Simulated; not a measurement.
# SbNiTb, PBE +U: a self-consistent calculation at fixed positions

Program: an electronic-structure code (development build), plane waves with its own PAW datasets. The cell matches entry 1537829 of the Crystallography Open Database, at 0.999 times its volume per atom.

## Input

Lengths are in Å, energies in eV and positions fractional. Keys for the starting density, mixing and convergence are left out.

```yaml
crystal:
  lattice:
    - [0.0, 3.16207181, 3.16207181]
    - [3.16207181, 0.0, 3.16207181]
    - [3.16207181, 3.16207181, 0.0]
  atoms:
    - { symbol: Sb, position: [0.0, 0.0, 0.0], spin: 0.0 }
    - { symbol: Ni, position: [0.25, 0.25, 0.25], spin: 2.0 }
    - { symbol: Tb, position: [0.5, 0.5, 0.5], spin: -6.0 }
  symmetry: { detect: false, time_reversal: true }
kpoints:
  mp_grid: { grid: [5, 5, 5], shift: [0.0, 0.0, 0.0] }
magnetization:
  spin_polarized: true
scf:
  occupations: { method: methfessel_paxton, width: 0.2695 }
  lower_state_search: "off"
hamiltonian:
  pseudopotentials: { kind: paw }
  xc: pbe
  hubbard:
    projectors: all-electron-ortho-atomic
    sites:
      - { species: Ni, l: d, u_eff: 1.46 }
      - { species: Tb, l: f, u_eff: 6.28 }
basis:
  ecutwfc: 420
```

## Result

- Free energy: -22269.4853 eV per cell, -7423.1618 eV per atom (its zero depends on the PAW datasets)
- Energy extrapolated to zero smearing: -22269.4855 eV per cell
- Valence electrons: 52
- k-points at the start of the run: 63
- Spin: collinear
- Total spin moment of the cell: about -6.0 μB

Electrons near each atom are the smooth valence density's integral over a sphere (radii in Å: Sb 1.40, Ni 1.38, Tb 1.40). The spheres may overlap, only waves up to 11 Å⁻¹ are summed, and the values aren't ionic charges. The spin moments are the program's own, from other spheres that don't overlap.

| Atom | Electrons | Spin moment, μB |
|---|---|---|
| Sb 1 | 13.28 | 0.03 |
| Ni 2 | 17.82 | 0.09 |
| Tb 3 | 16.86 | -6.03 |

Long-wave Fourier components of the smooth valence density, as its integral over the cell times exp(-iG·r), in electrons:

| h k l | d, Å | Re | Im |
|---|---|---|---|
| 0 0 1 | 3.651 | -2.86 | -14.9 |
| 0 1 0 | 3.651 | -2.86 | -14.9 |
| 1 0 0 | 3.651 | -2.87 | -14.9 |
| 1 1 1 | 3.651 | -2.86 | 14.9 |
| 0 1 1 | 3.162 | 7.21 | 0.00 |
| 1 0 1 | 3.162 | 7.21 | 0.00 |
| 1 1 0 | 3.162 | 7.21 | 0.00 |
| 1 2 1 | 2.236 | 26.7 | 0.00 |
| 2 1 1 | 2.236 | 26.7 | 0.00 |
| 0 1 -1 | 2.236 | 26.7 | 0.00 |
| 1 0 -1 | 2.236 | 26.7 | 0.00 |
| 1 1 2 | 2.236 | 26.7 | 0.00 |
| 1 -1 0 | 2.236 | 26.7 | 0.00 |
| 0 1 2 | 1.907 | -1.59 | 10.0 |

This state isn't known to be the ground state. An open f shell has many self-consistent states, and a run often ends in a higher one.
